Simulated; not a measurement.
# CsCrCl3, LDA with spin-orbit coupling: a self-consistent calculation at fixed positions

Program: an electronic-structure code (development build), plane waves with its own PAW datasets. The cell is a known structure type with other elements put in, at an estimated volume. It was generated, and needn't be a real material.

## Input

Lengths are in Å, energies in eV and positions fractional. Keys for the starting density, mixing and convergence are left out.

```yaml
crystal:
  lattice:
    - [5.08178508, 0.0, 0.0]
    - [0.0, 5.08178508, 0.0]
    - [0.0, 0.0, 5.08178508]
  atoms:
    - { symbol: Cs, position: [0.0, 0.0, 0.0] }
    - { symbol: Cr, position: [0.5, 0.5, 0.5], spin: 3, spin_axis: [1.0, 0.0, 0.0] }
    - { symbol: Cl, position: [0.0, 0.5, 0.5] }
    - { symbol: Cl, position: [0.5, 0.0, 0.5] }
    - { symbol: Cl, position: [0.5, 0.5, 0.0] }
kpoints:
  mp_grid: { grid: [4, 4, 4], shift: [0.5, 0.5, 0.5] }
magnetization:
  noncollinear: true
  spin_orbit: true
scf:
  occupations: { method: fermi_dirac }
hamiltonian:
  pseudopotentials: { kind: paw_fr }
  xc: lda
basis:
  ecutwfc: 420
```

## Result

- Free energy: -11970.9228 eV per cell, -2394.1846 eV per atom (its zero depends on the PAW datasets)
- Energy extrapolated to zero smearing: -11970.9065 eV per cell
- Valence electrons: 44
- k-points at the start of the run: 6
- Spin: spinor wavefunctions
- Total spin moment of the cell: about (4.0, 0.0, 0.0) μB

Electrons near each atom are the smooth valence density's integral over a sphere (radii in Å: Cs 1.40, Cr 1.40, Cl 1.28). The spheres may overlap, only waves up to 11 Å⁻¹ are summed, and the values aren't ionic charges. The spin moments are the program's own, under a smooth weight round each atom that overlaps its neighbours', so an atom can show some of a neighbour's spin and they needn't add up to the total.

| Atom | Electrons | Spin moment (x, y, z), μB |
|---|---|---|
| Cs 1 | 6.67 | 0.00, 0.00, 0.00 |
| Cr 2 | 12.92 | 3.33, 0.00, 0.00 |
| Cl 3 | 6.20 | 0.05, 0.00, 0.00 |
| Cl 4 | 6.20 | 0.05, 0.00, 0.00 |
| Cl 5 | 6.20 | 0.05, 0.00, 0.00 |

Long-wave Fourier components of the smooth valence density, as its integral over the cell times exp(-iG·r), in electrons:

| h k l | d, Å | Re | Im |
|---|---|---|---|
| 0 0 1 | 5.082 | -11.4 | 0.00 |
| 0 1 0 | 5.082 | -11.4 | 0.00 |
| 1 0 0 | 5.082 | -11.4 | 0.00 |
| 0 1 1 | 3.593 | 9.98 | 0.00 |
| 0 1 -1 | 3.593 | 9.98 | 0.00 |
| 1 0 1 | 3.593 | 9.98 | 0.00 |
| 1 0 -1 | 3.593 | 9.98 | 0.00 |
| 1 1 0 | 3.593 | 9.98 | 0.00 |
| 1 -1 0 | 3.593 | 9.98 | 0.00 |
| 1 1 1 | 2.934 | 3.79 | 0.00 |
| 1 1 -1 | 2.934 | 3.79 | 0.00 |
| 1 -1 1 | 2.934 | 3.79 | 0.00 |
| 1 -1 -1 | 2.934 | 3.79 | 0.00 |
| 0 0 2 | 2.541 | 18.2 | 0.00 |

This state isn't known to be the ground state.
